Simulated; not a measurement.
# N2P2, r2SCAN: a self-consistent calculation at fixed positions

Program: an electronic-structure code (development build), plane waves with its own PAW datasets. The cell is a crystal's, with a point defect. It was generated, and needn't be a real material.

## Input

Lengths are in Å, energies in eV and positions fractional. Keys for the starting density, mixing and convergence are left out.

```yaml
crystal:
  lattice:
    - [0.03337, 3.809726, -0.028421]
    - [3.768537, 0.03337, -0.039941]
    - [1.965659, 1.967591, -6.098844]
  atoms:
    - { symbol: "N", position: [0.804217, 0.278395, 0.498132] }
    - { symbol: "N", position: [0.281555, 0.750559, 0.477087] }
    - { symbol: P, position: [0.383053, 0.287758, 0.34519] }
    - { symbol: P, position: [0.679084, 0.614217, 0.66244] }
kpoints:
  mp_grid: { grid: [5, 5, 3], shift: [0.5, 0.0, 0.5] }
magnetization:
  spin_polarized: false
scf:
  occupations: { method: fermi_dirac }
  lower_state_search: "off"
hamiltonian:
  pseudopotentials: { kind: paw }
  xc: r2scan
basis:
  ecutwfc: 500
```

## Result

- Free energy: -2283.7524 eV per cell, -570.9381 eV per atom (its zero depends on the PAW datasets)
- Energy extrapolated to zero smearing: -2283.7421 eV per cell
- Valence electrons: 20
- k-points at the start of the run: 38
- Spin: not polarised

Electrons near each atom are the smooth valence density's integral over a sphere (radii in Å: N 1.02, P 1.39). The spheres may overlap, only waves up to 11 Å⁻¹ are summed, and the values aren't ionic charges.

| Atom | Electrons |
|---|---|
| N 1 | 4.73 |
| N 2 | 4.70 |
| P 3 | 4.40 |
| P 4 | 4.31 |

Long-wave Fourier components of the smooth valence density, as its integral over the cell times exp(-iG·r), in electrons:

| h k l | d, Å | Re | Im |
|---|---|---|---|
| 0 0 1 | 6.063 | -13.1 | -0.64 |
| 1 0 1 | 3.649 | -2.72 | 0.58 |
| 0 1 1 | 3.619 | -0.86 | -0.56 |
| 1 0 0 | 3.619 | -2.24 | 0.42 |
| 0 1 0 | 3.576 | -2.97 | -0.61 |
| 0 0 2 | 3.032 | 5.19 | 1.04 |
| 1 0 2 | 2.793 | 3.84 | -0.75 |
| 0 1 2 | 2.785 | 1.20 | 0.56 |
| 1 0 -1 | 2.752 | 2.47 | -0.47 |
| 0 1 -1 | 2.728 | 2.51 | 0.69 |
| 1 1 1 | 2.702 | -3.30 | 1.90 |
| 1 -1 0 | 2.656 | -3.85 | -0.09 |
| 1 1 2 | 2.492 | 4.06 | -1.23 |
| 1 1 0 | 2.445 | 4.56 | -1.96 |

This state isn't known to be the ground state.
